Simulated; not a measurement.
# Os2O6Na2, PBE: a self-consistent calculation at fixed positions

Program: an electronic-structure code (development build), plane waves with its own PAW datasets. The cell is a known structure type with other elements put in, at an estimated volume. It was generated, and needn't be a real material.

## Input

Lengths are in Å, energies in eV and positions fractional. Keys for the starting density, mixing and convergence are left out.

```yaml
crystal:
  lattice:
    - [0.0, 3.97153202, 3.97153202]
    - [3.97153202, 0.0, 3.97153202]
    - [3.97153202, 3.97153202, 0.0]
  atoms:
    - { symbol: Os, position: [0.0, 0.0, 0.0], spin: 2.0 }
    - { symbol: Os, position: [0.5, 0.5, 0.5], spin: 2.0 }
    - { symbol: O, position: [0.75, 0.25, 0.25] }
    - { symbol: O, position: [0.25, 0.75, 0.75] }
    - { symbol: O, position: [0.25, 0.75, 0.25] }
    - { symbol: O, position: [0.75, 0.25, 0.75] }
    - { symbol: O, position: [0.25, 0.25, 0.75] }
    - { symbol: O, position: [0.75, 0.75, 0.25] }
    - { symbol: Na, position: [0.25, 0.25, 0.25] }
    - { symbol: Na, position: [0.75, 0.75, 0.75] }
kpoints:
  mp_grid: { grid: [4, 4, 4], shift: [0.0, 0.0, 0.0] }
magnetization:
  spin_polarized: true
scf:
  occupations: { method: fermi_dirac }
hamiltonian:
  pseudopotentials: { kind: paw }
  xc: pbe
basis:
  ecutwfc: 420
```

## Result

- Free energy: -29143.5894 eV per cell, -2914.3589 eV per atom (its zero depends on the PAW datasets)
- Energy extrapolated to zero smearing: -29143.5016 eV per cell
- Valence electrons: 86
- k-points at the start of the run: 36 (the crystal's symmetry wasn't imposed)
- Spin: collinear
- Total spin moment of the cell: about 0.0 μB

Electrons near each atom are the smooth valence density's integral over a sphere (radii in Å: Os 1.40, O 0.95, Na 1.40). The spheres may overlap, only waves up to 11 Å⁻¹ are summed, and the values aren't ionic charges. The spin moments are the program's own, from other spheres that don't overlap.

| Atom | Electrons | Spin moment, μB |
|---|---|---|
| Os 1 | 15.22 | -0.57 |
| Os 2 | 15.22 | 0.57 |
| O 3 | 5.69 | 0.00 |
| O 4 | 5.69 | 0.00 |
| O 5 | 5.69 | 0.00 |
| O 6 | 5.69 | 0.00 |
| O 7 | 5.69 | 0.00 |
| O 8 | 5.69 | 0.00 |
| Na 9 | 8.18 | 0.00 |
| Na 10 | 8.18 | 0.00 |

Long-wave Fourier components of the smooth valence density, as the integral over the cell of the density times exp(-iG·r), in electrons:

| h k l | d, Å | Re | Im |
|---|---|---|---|
| 0 1 1 | 3.971 | 17.7 | 0.00 |
| 1 0 1 | 3.971 | 17.7 | 0.00 |
| 1 1 0 | 3.971 | 17.7 | 0.00 |
| 0 1 -1 | 2.808 | 20.8 | 0.00 |
| 1 0 -1 | 2.808 | 20.8 | 0.00 |
| 1 1 2 | 2.808 | 20.8 | 0.00 |
| 1 2 1 | 2.808 | 20.8 | 0.00 |
| 1 -1 0 | 2.808 | 20.8 | 0.00 |
| 2 1 1 | 2.808 | 20.8 | 0.00 |
| 0 0 2 | 2.293 | -20.1 | 0.00 |
| 0 2 0 | 2.293 | -20.1 | 0.00 |
| 2 0 0 | 2.293 | -20.1 | 0.00 |
| 2 2 2 | 2.293 | -20.1 | 0.00 |
| 0 2 2 | 1.986 | 38.4 | 0.00 |

This state isn't known to be the ground state.
